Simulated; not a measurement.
# Mn2Tm2Ru, a composed functional: a self-consistent calculation at fixed positions

Program: an electronic-structure code (development build), plane waves with its own PAW datasets. The cell is a known structure type with other elements put in, then strained and with its atoms displaced. It was generated, and needn't be a real material.

## Input

Lengths are in Å, energies in eV and positions fractional. Keys for the starting density, mixing and convergence are left out.

```yaml
crystal:
  lattice:
    - [4.319813, -0.015422, -0.012615]
    - [-2.173263, 3.874203, 0.025929]
    - [-0.020226, 0.036325, 6.824775]
  atoms:
    - { symbol: Mn, position: [0.322242, 0.640459, 0.375122] }
    - { symbol: Mn, position: [0.675292, 0.329928, 0.628989] }
    - { symbol: Tm, position: [0.311126, 0.666295, 0.769849] }
    - { symbol: Tm, position: [0.6836, 0.357129, 0.233199] }
    - { symbol: Ru, position: [0.034132, 0.010587, 0.003986] }
kpoints:
  mp_grid: { grid: [5, 5, 3], shift: [0.5, 0.0, 0.5] }
magnetization:
  spin_polarized: false
scf:
  occupations: { method: methfessel_paxton, width: 0.018 }
  lower_state_search: "off"
hamiltonian:
  pseudopotentials: { kind: paw }
  xc: { exchange: b88, correlation: lyp }
basis:
  ecutwfc: 420
```

## Result

- Free energy: -39567.6171 eV per cell, -7913.5234 eV per atom (its zero depends on the PAW datasets)
- Energy extrapolated to zero smearing: -39567.6170 eV per cell
- Valence electrons: 92
- k-points at the start of the run: 38
- Spin: not polarised

Electrons near each atom are the smooth valence density's integral over a sphere (radii in Å: Mn 1.40, Tm 1.40, Ru 1.40). The spheres may overlap, only waves up to 11 Å⁻¹ are summed, and the values aren't ionic charges.

| Atom | Electrons |
|---|---|
| Mn 1 | 14.31 |
| Mn 2 | 14.29 |
| Tm 3 | 21.08 |
| Tm 4 | 21.09 |
| Ru 5 | 14.88 |

Long-wave Fourier components of the smooth valence density, as its integral over the cell times exp(-iG·r), in electrons:

| h k l | d, Å | Re | Im |
|---|---|---|---|
| 0 0 1 | 6.824 | -0.14 | -0.16 |
| 0 1 0 | 3.866 | -21.7 | -0.55 |
| 1 -1 0 | 3.782 | -19.1 | -2.46 |
| 1 0 0 | 3.760 | -12.9 | -2.79 |
| 0 0 2 | 3.412 | -22.5 | 0.10 |
| 0 1 1 | 3.379 | 2.88 | 3.26 |
| 0 1 -1 | 3.349 | 31.5 | -2.54 |
| 1 -1 -1 | 3.323 | 30.0 | 1.72 |
| 1 -1 1 | 3.294 | 1.75 | -6.32 |
| 1 0 -1 | 3.293 | -0.65 | -2.39 |
| 1 0 1 | 3.293 | 31.8 | -2.26 |
| 0 1 2 | 2.572 | 3.29 | -2.93 |
| 1 -1 -2 | 2.546 | 44.7 | 0.44 |
| 0 1 -2 | 2.545 | 44.5 | 0.59 |

This state isn't known to be the ground state.
